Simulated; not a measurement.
# PbTiO3, r2SCAN: a self-consistent calculation at fixed positions

Program: an electronic-structure code (development build), plane waves with its own PAW datasets. The cell is strained, with displaced atoms. It was generated, and needn't be a real material.

## Input

Lengths are in Å, energies in eV and positions fractional. Keys for the starting density, mixing and convergence are left out.

```yaml
crystal:
  lattice:
    - [3.978139, 0.011263, -0.125174]
    - [0.011263, 4.175129, 0.002108]
    - [-0.125174, 0.002108, 3.92364]
  atoms:
    - { symbol: Pb, position: [0.013171, 0.009381, 0.001698] }
    - { symbol: Ti, position: [0.52705, 0.491249, 0.487612] }
    - { symbol: O, position: [0.484609, 0.528976, 0.990522] }
    - { symbol: O, position: [0.498216, 0.015477, 0.498184] }
    - { symbol: O, position: [0.99624, 0.506672, 0.518257] }
kpoints:
  mp_grid: { grid: [5, 4, 5], shift: [0.5, 0.5, 0.5] }
magnetization:
  spin_polarized: true
  magnetic_field: -326.36
scf:
  occupations: { method: fermi_dirac, width: 0.0846 }
hamiltonian:
  pseudopotentials: { kind: paw }
  xc: r2scan
basis:
  ecutwfc: 500
```

## Result

- Free energy: -16135.4867 eV per cell, -3227.0973 eV per atom (its zero depends on the PAW datasets)
- Energy extrapolated to zero smearing: -16135.4867 eV per cell
- Valence electrons: 44
- k-points at the start of the run: 50
- Spin: collinear, with every site's spin moment under 0.01 μB

Electrons near each atom are the smooth valence density's integral over a sphere (radii in Å: Pb 1.40, Ti 1.40, O 0.95). The spheres may overlap, only waves up to 11 Å⁻¹ are summed, and the values aren't ionic charges.

| Atom | Electrons |
|---|---|
| Pb 1 | 11.73 |
| Ti 2 | 11.62 |
| O 3 | 5.71 |
| O 4 | 5.66 |
| O 5 | 5.71 |

Long-wave Fourier components of the smooth valence density, as the integral over the cell of the density times exp(-iG·r), in electrons:

| h k l | d, Å | Re | Im |
|---|---|---|---|
| 0 1 0 | 4.175 | -4.30 | -0.41 |
| 1 0 0 | 3.972 | -4.25 | 0.27 |
| 0 0 1 | 3.918 | -4.29 | 0.07 |
| 1 1 0 | 2.886 | 9.51 | -1.73 |
| 1 0 -1 | 2.882 | 9.41 | -3.00 |
| 1 -1 0 | 2.870 | 9.27 | -1.29 |
| 0 1 1 | 2.859 | 9.45 | 0.67 |
| 0 1 -1 | 2.855 | 9.65 | 1.36 |
| 1 0 1 | 2.705 | 9.00 | -1.41 |
| 1 1 -1 | 2.375 | 11.1 | -0.16 |
| 1 -1 -1 | 2.368 | 11.2 | 3.55 |
| 1 1 1 | 2.275 | 10.4 | -1.43 |
| 1 -1 1 | 2.265 | 10.2 | 2.10 |
| 0 2 0 | 2.087 | 19.0 | -2.06 |

This state isn't known to be the ground state.
